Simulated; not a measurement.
# K2P2Li2, PBE: a self-consistent calculation at fixed positions

Program: an electronic-structure code (development build), plane waves with its own PAW datasets. The cell is a known structure type with other elements put in, then strained and with its atoms displaced. It was generated, and needn't be a real material.

## Input

Lengths are in Å, energies in eV and positions fractional. Keys for the starting density, mixing and convergence are left out.

```yaml
crystal:
  lattice:
    - [4.845256, -0.005665, 0.002243]
    - [-0.005665, 4.855714, 0.003939]
    - [0.003232, 0.005678, 6.994252]
  atoms:
    - { symbol: K, position: [0.00991, 0.990509, 0.019501] }
    - { symbol: K, position: [0.522291, 0.501866, 0.993371] }
    - { symbol: P, position: [0.993175, 0.495143, 0.747427] }
    - { symbol: P, position: [0.521601, 0.017252, 0.232756] }
    - { symbol: Li, position: [0.972847, 0.996503, 0.46498] }
    - { symbol: Li, position: [0.521812, 0.502671, 0.528513] }
kpoints:
  mp_grid: { grid: [4, 4, 3], shift: [0.5, 0.0, 0.5] }
magnetization:
  spin_polarized: false
scf:
  occupations: { method: gaussian, width: 0.2083 }
  lower_state_search: "off"
hamiltonian:
  pseudopotentials: { kind: paw }
  xc: pbe
total_charge: -1
basis:
  ecutwfc: 420
```

## Result

- Free energy: -4993.1655 eV per cell, -832.1943 eV per atom (its zero depends on the PAW datasets)
- Energy extrapolated to zero smearing: -4993.0940 eV per cell
- Valence electrons: 35
- k-points at the start of the run: 24
- Spin: not polarised

Electrons near each atom are the smooth valence density's integral over a sphere (radii in Å: K 1.40, P 1.39, Li 1.40). The spheres may overlap, only waves up to 11 Å⁻¹ are summed, and the values aren't ionic charges.

| Atom | Electrons |
|---|---|
| K 1 | 8.01 |
| K 2 | 8.01 |
| P 3 | 4.34 |
| P 4 | 4.40 |
| Li 5 | 2.44 |
| Li 6 | 2.43 |

Long-wave Fourier components of the smooth valence density, as its integral over the cell times exp(-iG·r), in electrons:

| h k l | d, Å | Re | Im |
|---|---|---|---|
| 0 0 1 | 6.994 | 10.8 | -0.71 |
| 0 1 0 | 4.856 | -0.02 | 0.06 |
| 1 0 0 | 4.845 | 0.05 | 1.91 |
| 0 1 1 | 3.992 | 0.15 | -7.56 |
| 0 1 -1 | 3.986 | 0.55 | 8.21 |
| 1 0 1 | 3.985 | -0.12 | 4.02 |
| 1 0 -1 | 3.981 | -0.57 | -4.28 |
| 0 0 2 | 3.497 | 9.99 | -1.35 |
| 1 -1 0 | 3.434 | 10.2 | -1.31 |
| 1 1 0 | 3.426 | 10.3 | -0.39 |
| 1 -1 -1 | 3.083 | 6.30 | -0.84 |
| 1 -1 1 | 3.082 | 6.63 | -1.81 |
| 1 1 1 | 3.079 | 7.28 | -1.34 |
| 1 1 -1 | 3.074 | 5.72 | -0.27 |

This state isn't known to be the ground state.
